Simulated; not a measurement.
# Ni12C4, a composed functional: a self-consistent calculation at fixed positions

Program: an electronic-structure code (development build), plane waves with its own PAW datasets. The cell is a known structure type with other elements put in, then strained and with its atoms displaced. It was generated, and needn't be a real material.

## Input

Lengths are in Å, energies in eV and positions fractional. Keys for the starting density, mixing and convergence are left out.

```yaml
crystal:
  lattice:
    - [5.03339, -0.034535, -0.03274]
    - [-0.046014, 6.636397, 0.036032]
    - [-0.02913, 0.024061, 4.451218]
  atoms:
    - { symbol: Ni, position: [0.185623, 0.060544, 0.331647] }
    - { symbol: Ni, position: [0.315392, 0.929568, 0.81969] }
    - { symbol: Ni, position: [0.691444, 0.436865, 0.171709] }
    - { symbol: Ni, position: [0.817783, 0.563516, 0.662582] }
    - { symbol: Ni, position: [0.792873, 0.937797, 0.67127] }
    - { symbol: Ni, position: [0.687481, 0.057783, 0.153357] }
    - { symbol: Ni, position: [0.306794, 0.551277, 0.841215] }
    - { symbol: Ni, position: [0.185572, 0.447559, 0.321557] }
    - { symbol: Ni, position: [0.029493, 0.263471, 0.848742] }
    - { symbol: Ni, position: [0.473068, 0.7473, 0.324824] }
    - { symbol: Ni, position: [0.537683, 0.256871, 0.663538] }
    - { symbol: Ni, position: [0.968192, 0.741872, 0.175231] }
    - { symbol: C, position: [0.902132, 0.231749, 0.452365] }
    - { symbol: C, position: [0.591246, 0.758043, 0.95249] }
    - { symbol: C, position: [0.389032, 0.258397, 0.048228] }
    - { symbol: C, position: [0.0867, 0.743225, 0.548306] }
kpoints:
  mp_grid: { grid: [4, 3, 4], shift: [0.0, 0.5, 0.0] }
magnetization:
  spin_polarized: false
scf:
  occupations: { method: fermi_dirac }
  lower_state_search: "off"
hamiltonian:
  pseudopotentials: { kind: paw }
  xc: { exchange: rpw86, correlation: none }
basis:
  ecutwfc: 420
```

## Result

- Free energy: -70954.7753 eV per cell, -4434.6735 eV per atom (its zero depends on the PAW datasets)
- Energy extrapolated to zero smearing: -70954.6015 eV per cell
- Valence electrons: 232
- k-points at the start of the run: 26
- Spin: not polarised

Electrons near each atom are the smooth valence density's integral over a sphere (radii in Å: Ni 1.38, C 1.06). The spheres may overlap, only waves up to 11 Å⁻¹ are summed, and the values aren't ionic charges.

| Atom | Electrons |
|---|---|
| Ni 1 | 18.19 |
| Ni 2 | 18.24 |
| Ni 3 | 18.20 |
| Ni 4 | 18.29 |
| Ni 5 | 18.22 |
| Ni 6 | 18.19 |
| Ni 7 | 18.25 |
| Ni 8 | 18.23 |
| Ni 9 | 18.32 |
| Ni 10 | 18.38 |
| Ni 11 | 18.25 |
| Ni 12 | 18.43 |
| C 13 | 3.93 |
| C 14 | 4.09 |
| C 15 | 3.96 |
| C 16 | 4.09 |

Long-wave Fourier components of the smooth valence density, as its integral over the cell times exp(-iG·r), in electrons:

| h k l | d, Å | Re | Im |
|---|---|---|---|
| 0 1 0 | 6.636 | -3.85 | 1.38 |
| 1 0 0 | 5.033 | -0.11 | 1.80 |
| 0 0 1 | 4.451 | 2.37 | -1.72 |
| 1 -1 0 | 4.037 | -4.32 | 3.03 |
| 1 1 0 | 3.984 | -3.66 | 1.83 |
| 0 1 1 | 3.715 | 8.47 | -1.00 |
| 0 1 -1 | 3.678 | -11.2 | -3.66 |
| 1 0 -1 | 3.356 | 0.46 | 0.88 |
| 0 2 0 | 3.318 | 16.0 | 3.32 |
| 1 0 1 | 3.313 | -1.89 | -3.77 |
| 1 -1 -1 | 3.015 | -8.11 | 9.09 |
| 1 1 -1 | 2.974 | 8.58 | 2.63 |
| 1 -1 1 | 2.965 | -9.54 | 3.84 |
| 1 1 1 | 2.963 | 5.49 | -0.43 |

This state isn't known to be the ground state.
